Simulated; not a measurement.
# Ga2B2O6TiInAu2, r2SCAN: a self-consistent calculation at fixed positions

Program: an electronic-structure code (development build), plane waves with its own PAW datasets. The cell is a stack of two films. It was generated, and needn't be a real material.

## Input

Lengths are in Å, energies in eV and positions fractional. Keys for the starting density, mixing and convergence are left out.

```yaml
crystal:
  lattice:
    - [4.528391, 0.091152, 0.088383]
    - [2.343133, 3.880847, 0.084963]
    - [0.182933, 0.097443, 9.228648]
  atoms:
    - { symbol: Ga, position: [0.52002, 0.393917, 0.430872] }
    - { symbol: Ga, position: [0.200434, 0.063262, 0.183667] }
    - { symbol: B, position: [0.864743, 0.724891, 0.3106] }
    - { symbol: B, position: [0.526824, 0.385012, 0.060856] }
    - { symbol: O, position: [0.165381, 0.424989, 0.310578] }
    - { symbol: O, position: [0.860677, 0.029852, 0.304661] }
    - { symbol: O, position: [0.571747, 0.717421, 0.306455] }
    - { symbol: O, position: [0.23073, 0.692723, 0.061664] }
    - { symbol: O, position: [0.539427, 0.093731, 0.062172] }
    - { symbol: O, position: [0.83686, 0.389514, 0.062777] }
    - { symbol: Ti, position: [0.361365, 0.697279, 0.794932] }
    - { symbol: In, position: [0.689721, 0.031245, 0.592809] }
    - { symbol: Au, position: [0.028109, 0.367864, 0.69401] }
    - { symbol: Au, position: [0.701139, 0.025503, 0.89526] }
kpoints:
  mp_grid: { grid: [5, 5, 2], shift: [0.5, 0.5, 0.5] }
magnetization:
  spin_polarized: false
scf:
  occupations: { method: fermi_dirac }
  lower_state_search: "off"
hamiltonian:
  pseudopotentials: { kind: paw }
  xc: r2scan
basis:
  ecutwfc: 500
```

## Result

- Free energy: -45745.8773 eV per cell, -3267.5627 eV per atom (its zero depends on the PAW datasets)
- Energy extrapolated to zero smearing: -45745.8329 eV per cell
- Valence electrons: 131
- k-points at the start of the run: 25
- Spin: not polarised

Electrons near each atom are the smooth valence density's integral over a sphere (radii in Å: Ga 1.40, B 1.15, O 0.95, Ti 1.40, In 1.40, Au 1.40). The spheres may overlap, only waves up to 11 Å⁻¹ are summed, and the values aren't ionic charges.

| Atom | Electrons |
|---|---|
| Ga 1 | 13.09 |
| Ga 2 | 13.13 |
| B 3 | 5.82 |
| B 4 | 6.13 |
| O 5 | 6.05 |
| O 6 | 6.01 |
| O 7 | 6.01 |
| O 8 | 5.97 |
| O 9 | 6.41 |
| O 10 | 5.90 |
| Ti 11 | 10.74 |
| In 12 | 12.08 |
| Au 13 | 18.05 |
| Au 14 | 18.96 |

Long-wave Fourier components of the smooth valence density, as its integral over the cell times exp(-iG·r), in electrons:

| h k l | d, Å | Re | Im |
|---|---|---|---|
| 0 0 1 | 9.222 | 6.36 | 2.31 |
| 0 0 2 | 4.611 | -12.7 | -0.06 |
| 1 1 0 | 3.966 | 1.20 | 10.3 |
| 0 1 0 | 3.832 | 8.15 | -15.6 |
| 1 0 0 | 3.829 | -7.01 | 8.23 |
| 1 1 1 | 3.703 | -5.11 | -8.45 |
| 1 1 -1 | 3.586 | 8.41 | 3.84 |
| 1 0 1 | 3.565 | -8.97 | 0.93 |
| 0 1 1 | 3.564 | 14.4 | 4.51 |
| 0 1 -1 | 3.514 | 13.9 | 7.67 |
| 1 0 -1 | 3.508 | 8.91 | -6.10 |
| 1 1 2 | 3.075 | -8.34 | 35.0 |
| 0 0 3 | 3.074 | 9.32 | -5.13 |
| 1 0 2 | 2.979 | -28.4 | 0.25 |

This state isn't known to be the ground state.
